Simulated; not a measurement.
# Os2Ni4, a composed functional: a self-consistent calculation at fixed positions

Program: an electronic-structure code (development build), plane waves with its own PAW datasets. The cell is a known structure type with other elements put in, at an estimated volume. It was generated, and needn't be a real material.

## Input

Lengths are in Å, energies in eV and positions fractional. Keys for the starting density, mixing and convergence are left out.

```yaml
crystal:
  lattice:
    - [0.0, 3.183231, 3.183231]
    - [3.183231, 0.0, 3.183231]
    - [3.183231, 3.183231, 0.0]
  atoms:
    - { symbol: Os, position: [0.0, 0.0, 0.0] }
    - { symbol: Os, position: [0.25, 0.25, 0.25] }
    - { symbol: Ni, position: [0.625, 0.625, 0.625] }
    - { symbol: Ni, position: [0.125, 0.625, 0.625] }
    - { symbol: Ni, position: [0.625, 0.625, 0.125] }
    - { symbol: Ni, position: [0.625, 0.125, 0.625] }
kpoints:
  mp_grid: { grid: [3, 3, 3], shift: [0, 0, 0] }
magnetization:
  spin_polarized: false
scf:
  occupations: { method: fermi_dirac }
hamiltonian:
  pseudopotentials: { kind: paw }
  xc:
    exchange: pbe
    correlation: pbe
    exx: { coeff: 0.426, omega: 0.339 }
basis:
  ecutwfc: 420
```

## Result

The hybrid ran on the mesh above. Its free energy and density were then corrected to a 5×5×5 mesh, by adding the change that a PBE run showed between the two meshes.

- Free energy: -46116.0354 eV per cell, -7686.0059 eV per atom (its zero depends on the PAW datasets)
- Valence electrons: 104
- k-points at the start of the run: 4
- Spin: not polarised

Electrons near each atom are the smooth valence density's integral over a sphere (radii in Å: Os 1.40, Ni 1.38). The spheres may overlap, only waves up to 11 Å⁻¹ are summed, and the values aren't ionic charges.

| Atom | Electrons |
|---|---|
| Os 1 | 15.00 |
| Os 2 | 15.00 |
| Ni 3 | 18.67 |
| Ni 4 | 18.67 |
| Ni 5 | 18.67 |
| Ni 6 | 18.67 |

Long-wave Fourier components of the smooth valence density, as its integral over the cell times exp(-iG·r), in electrons:

| h k l | d, Å | Re | Im |
|---|---|---|---|
| 0 0 1 | 3.676 | -10.3 | 10.3 |
| 0 1 0 | 3.676 | -10.3 | 10.3 |
| 1 0 0 | 3.676 | -10.3 | 10.3 |
| 1 1 1 | 3.676 | -10.3 | -10.3 |
| 0 1 -1 | 2.251 | 12.3 | 0.00 |
| 1 0 -1 | 2.251 | 12.3 | 0.00 |
| 1 1 2 | 2.251 | 12.3 | 0.00 |
| 1 2 1 | 2.251 | 12.3 | 0.00 |
| 1 -1 0 | 2.251 | 12.3 | 0.00 |
| 2 1 1 | 2.251 | 12.3 | 0.00 |
| 1 1 -1 | 1.920 | 19.0 | -19.0 |
| 1 2 0 | 1.920 | 19.0 | 19.0 |
| 2 1 0 | 1.920 | 19.0 | 19.0 |
| 2 2 1 | 1.920 | 19.0 | -19.0 |

This state isn't known to be the ground state.
